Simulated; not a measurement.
# Cd4As3KAl, RPBE: a self-consistent calculation at fixed positions

Program: an electronic-structure code (development build), plane waves with its own PAW datasets. The cell is a crystal's, with a point defect. It was generated, and needn't be a real material.

## Input

Lengths are in Å, energies in eV and positions fractional. Keys for the starting density, mixing and convergence are left out.

```yaml
crystal:
  lattice:
    - [2.255138, 3.969753, 0.056936]
    - [-2.268926, 3.977714, -0.001229]
    - [0.160304, -2.563056, 11.824944]
  atoms:
    - { symbol: Cd, position: [0.078125, 0.08816, 0.264266] }
    - { symbol: Cd, position: [0.913145, 0.893759, 0.734541] }
    - { symbol: Cd, position: [0.206034, 0.356102, 0.901968] }
    - { symbol: Cd, position: [0.615347, 0.755938, 0.114013] }
    - { symbol: As, position: [0.220101, 0.249684, 0.665178] }
    - { symbol: As, position: [0.770694, 0.7252, 0.329862] }
    - { symbol: As, position: [0.93305, 0.006807, 0.995039] }
    - { symbol: K, position: [0.545093, 0.472648, 0.508394] }
    - { symbol: Al, position: [0.646386, 0.685397, 0.885938] }
kpoints:
  mp_grid: { grid: [5, 5, 2], shift: [0.0, 0.5, 0.5] }
magnetization:
  spin_polarized: false
scf:
  occupations: { method: gaussian, width: 0.1984 }
  lower_state_search: "off"
hamiltonian:
  pseudopotentials: { kind: paw }
  xc: rpbe
basis:
  ecutwfc: 420
```

## Result

- Free energy: -49717.5824 eV per cell, -5524.1758 eV per atom (its zero depends on the PAW datasets)
- Energy extrapolated to zero smearing: -49717.5547 eV per cell
- Valence electrons: 137
- k-points at the start of the run: 25
- Spin: not polarised

Electrons near each atom are the smooth valence density's integral over a sphere (radii in Å: Cd 1.40, As 1.40, K 1.40, Al 1.40). The spheres may overlap, only waves up to 11 Å⁻¹ are summed, and the values aren't ionic charges.

| Atom | Electrons |
|---|---|
| Cd 1 | 18.75 |
| Cd 2 | 18.76 |
| Cd 3 | 19.04 |
| Cd 4 | 18.80 |
| As 5 | 14.03 |
| As 6 | 14.08 |
| As 7 | 14.05 |
| K 8 | 7.88 |
| Al 9 | 2.41 |

Long-wave Fourier components of the smooth valence density, as its integral over the cell times exp(-iG·r), in electrons:

| h k l | d, Å | Re | Im |
|---|---|---|---|
| 0 0 1 | 11.840 | 20.5 | 0.91 |
| 0 0 2 | 5.920 | -19.3 | 0.50 |
| 0 0 3 | 3.946 | 24.3 | 6.22 |
| 1 1 -1 | 3.942 | 31.3 | 4.59 |
| 1 0 0 | 3.913 | 27.4 | 3.62 |
| 0 1 0 | 3.907 | 19.7 | 4.15 |
| 1 1 0 | 3.889 | -18.7 | -4.11 |
| 0 1 -1 | 3.857 | -10.7 | 8.81 |
| 1 0 -1 | 3.808 | -12.9 | -10.3 |
| 1 0 1 | 3.630 | 24.8 | 8.92 |
| 1 1 -2 | 3.608 | 21.1 | 6.65 |
| 0 1 1 | 3.579 | 26.5 | -2.28 |
| 1 1 1 | 3.489 | -39.5 | -1.11 |
| 0 1 -2 | 3.467 | -29.1 | 4.66 |

This state isn't known to be the ground state.
